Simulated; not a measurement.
# Os4Ti4, r2SCAN: a self-consistent calculation at fixed positions

Program: an electronic-structure code (development build), plane waves with its own PAW datasets. The cell is strained, with displaced atoms. It was generated, and needn't be a real material.

## Input

Lengths are in Å, energies in eV and positions fractional. Keys for the starting density, mixing and convergence are left out.

```yaml
crystal:
  lattice:
    - [6.131048, -0.001139, -0.00097]
    - [-0.001139, 6.131826, -0.000148]
    - [-0.000485, -7.4e-05, 3.065773]
  atoms:
    - { symbol: Os, position: [0.010963, 0.999809, 0.996785] }
    - { symbol: Os, position: [0.008092, 0.479052, 0.006215] }
    - { symbol: Os, position: [0.499822, 0.997163, 0.991499] }
    - { symbol: Os, position: [0.50895, 0.497168, 0.996624] }
    - { symbol: Ti, position: [0.248729, 0.231151, 0.48288] }
    - { symbol: Ti, position: [0.247846, 0.752695, 0.493478] }
    - { symbol: Ti, position: [0.741308, 0.251092, 0.48742] }
    - { symbol: Ti, position: [0.7592, 0.74897, 0.51414] }
kpoints:
  mp_grid: { grid: [3, 3, 6], shift: [0.5, 0.5, 0.0] }
magnetization:
  spin_polarized: false
scf:
  occupations: { method: cold, width: 0.012 }
  lower_state_search: "off"
hamiltonian:
  pseudopotentials: { kind: paw }
  xc: r2scan
basis:
  ecutwfc: 500
```

## Result

- Free energy: -55614.1576 eV per cell, -6951.7697 eV per atom (its zero depends on the PAW datasets)
- Energy extrapolated to zero smearing: -55614.1576 eV per cell
- Valence electrons: 112
- k-points at the start of the run: 28
- Spin: not polarised

Electrons near each atom are the smooth valence density's integral over a sphere (radii in Å: Os 1.40, Ti 1.40). The spheres may overlap, only waves up to 11 Å⁻¹ are summed, and the values aren't ionic charges.

| Atom | Electrons |
|---|---|
| Os 1 | 15.13 |
| Os 2 | 15.04 |
| Os 3 | 15.09 |
| Os 4 | 15.03 |
| Ti 5 | 11.49 |
| Ti 6 | 11.34 |
| Ti 7 | 11.40 |
| Ti 8 | 11.28 |

Long-wave Fourier components of the smooth valence density, as its integral over the cell times exp(-iG·r), in electrons:

| h k l | d, Å | Re | Im |
|---|---|---|---|
| 0 1 0 | 6.132 | 1.37 | -1.74 |
| 1 0 0 | 6.131 | 0.23 | -0.93 |
| 1 -1 0 | 4.336 | 0.09 | -1.82 |
| 1 1 0 | 4.335 | 0.08 | -2.79 |
| 0 2 0 | 3.066 | 7.44 | 1.64 |
| 0 0 1 | 3.066 | 7.78 | -0.52 |
| 2 0 0 | 3.066 | 7.46 | -3.57 |
| 1 -2 0 | 2.743 | 0.82 | -2.25 |
| 1 0 -1 | 2.742 | 0.91 | 0.23 |
| 2 -1 0 | 2.742 | 0.85 | 1.71 |
| 0 1 -1 | 2.742 | 0.89 | -1.79 |
| 0 1 1 | 2.742 | -2.37 | -0.45 |
| 1 2 0 | 2.742 | -1.72 | 0.89 |
| 1 0 1 | 2.742 | -1.25 | -1.23 |

This state isn't known to be the ground state.
